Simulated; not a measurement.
# Rh4Pr2, LDA: a self-consistent calculation at fixed positions

Program: an electronic-structure code (development build), plane waves with its own PAW datasets. The cell is strained, with displaced atoms. It was generated, and needn't be a real material.

## Input

Lengths are in Å, energies in eV and positions fractional. Keys for the starting density, mixing and convergence are left out.

```yaml
crystal:
  lattice:
    - [-0.014067, 3.858011, 3.911839]
    - [3.689602, 0.02394, 3.873832]
    - [3.698931, 3.829332, 0.014611]
  atoms:
    - { symbol: Rh, position: [0.648831, 0.608511, 0.610125] }
    - { symbol: Rh, position: [0.157312, 0.604236, 0.636744] }
    - { symbol: Rh, position: [0.677776, 0.586371, 0.091122] }
    - { symbol: Rh, position: [0.677657, 0.082301, 0.634489] }
    - { symbol: Pr, position: [0.024925, 0.966449, 0.983377] }
    - { symbol: Pr, position: [0.248242, 0.228718, 0.249783] }
kpoints:
  mp_grid: { grid: [4, 4, 4], shift: [0.5, 0.5, 0.5] }
magnetization:
  spin_polarized: false
scf:
  occupations: { method: methfessel_paxton, width: 0.1999 }
  lower_state_search: "off"
hamiltonian:
  pseudopotentials: { kind: paw }
  xc: lda
basis:
  ecutwfc: 420
```

## Result

- Free energy: -38621.3533 eV per cell, -6436.8922 eV per atom (its zero depends on the PAW datasets)
- Energy extrapolated to zero smearing: -38621.3613 eV per cell
- Valence electrons: 94
- k-points at the start of the run: 32
- Spin: not polarised

Electrons near each atom are the smooth valence density's integral over a sphere (radii in Å: Rh 1.40, Pr 1.40). The spheres may overlap, only waves up to 11 Å⁻¹ are summed, and the values aren't ionic charges.

| Atom | Electrons |
|---|---|
| Rh 1 | 16.35 |
| Rh 2 | 16.40 |
| Rh 3 | 16.38 |
| Rh 4 | 16.38 |
| Pr 5 | 10.57 |
| Pr 6 | 10.55 |

Long-wave Fourier components of the smooth valence density, as its integral over the cell times exp(-iG·r), in electrons:

| h k l | d, Å | Re | Im |
|---|---|---|---|
| 1 0 0 | 4.423 | -4.00 | 14.2 |
| 1 1 1 | 4.401 | -13.7 | -7.37 |
| 0 0 1 | 4.380 | -8.47 | 14.1 |
| 0 1 0 | 4.366 | -11.7 | 10.5 |
| 1 1 0 | 3.885 | 0.09 | -0.69 |
| 1 0 1 | 3.831 | -0.57 | -0.09 |
| 0 1 1 | 3.701 | -5.22 | 0.01 |
| 2 1 1 | 2.747 | 9.01 | -1.14 |
| 0 1 -1 | 2.710 | 9.63 | -0.26 |
| 1 0 -1 | 2.688 | 9.95 | 0.20 |
| 1 2 1 | 2.672 | 8.23 | 3.40 |
| 1 -1 0 | 2.664 | 9.13 | -1.24 |
| 1 1 2 | 2.660 | 9.11 | -6.47 |
| 2 1 0 | 2.342 | 17.2 | 11.6 |

This state isn't known to be the ground state.
